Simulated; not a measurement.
# H5Sb3, r2SCAN0: a self-consistent calculation at fixed positions

Program: an electronic-structure code (development build), plane waves with its own PAW datasets. The cell is a known structure type with other elements put in, at an estimated volume. It was generated, and needn't be a real material.

## Input

Lengths are in Å, energies in eV and positions fractional. Keys for the starting density, mixing and convergence are left out.

```yaml
crystal:
  lattice:
    - [0.0, 2.859301, 0.0]
    - [0.0, 0.0, 4.81485]
    - [7.042387, 1.42965, -2.407425]
  atoms:
    - { symbol: H, position: [0.1047, 0.9721, 0.7906] }
    - { symbol: H, position: [0.8953, 0.1815, 0.2094] }
    - { symbol: H, position: [0.5, 0.515, 0.0] }
    - { symbol: Sb, position: [0.6809, 0.7771, 0.6382] }
    - { symbol: Sb, position: [0.3191, 0.1389, 0.3618] }
    - { symbol: Sb, position: [0.0, 0.311, 0.0] }
    - { symbol: H, position: [0.7735, 0.9455, 0.453] }
    - { symbol: H, position: [0.2265, 0.4925, 0.547] }
kpoints:
  mp_grid: { grid: [4, 3, 2], shift: [0, 0, 0] }
magnetization:
  spin_polarized: false
scf:
  occupations: { method: methfessel_paxton, width: 0.0205 }
hamiltonian:
  pseudopotentials: { kind: paw }
  xc: r2scan0
basis:
  ecutwfc: 500
```

## Result

The hybrid ran on the mesh above. Its free energy and density were then corrected to a 6×4×3 mesh, by adding the change that an r2SCAN run showed between the two meshes.

- Free energy: -19566.4843 eV per cell, -2445.8105 eV per atom (its zero depends on the PAW datasets)
- Valence electrons: 50
- k-points at the start of the run: 14
- Spin: not polarised

Electrons near each atom are the smooth valence density's integral over a sphere (radii in Å: H 0.66, Sb 1.40). The spheres may overlap, only waves up to 11 Å⁻¹ are summed, and the values aren't ionic charges.

| Atom | Electrons |
|---|---|
| H 1 | 0.72 |
| H 2 | 0.72 |
| H 3 | 0.74 |
| Sb 4 | 13.46 |
| Sb 5 | 13.46 |
| Sb 6 | 13.47 |
| H 7 | 0.71 |
| H 8 | 0.70 |

Long-wave Fourier components of the smooth valence density, as its integral over the cell times exp(-iG·r), in electrons:

| h k l | d, Å | Re | Im |
|---|---|---|---|
| 0 0 1 | 7.042 | -4.26 | 0.00 |
| 0 1 0 | 4.556 | 5.36 | -8.41 |
| 0 1 -1 | 4.556 | 5.36 | -8.42 |
| 0 0 2 | 3.521 | 7.35 | 0.00 |
| 0 1 1 | 3.361 | -22.7 | -14.2 |
| 0 1 -2 | 3.361 | -22.7 | -14.2 |
| 1 0 0 | 2.802 | 1.83 | -0.03 |
| 1 0 1 | 2.802 | 1.81 | 0.01 |
| 1 1 0 | 2.458 | -15.7 | -10.2 |
| 1 -1 1 | 2.458 | -15.7 | 10.2 |
| 1 0 2 | 2.442 | 20.0 | 0.01 |
| 1 0 -1 | 2.442 | 20.0 | -0.01 |
| 0 1 2 | 2.431 | 7.24 | -2.34 |
| 0 1 -3 | 2.431 | 7.24 | -2.34 |

This state isn't known to be the ground state.
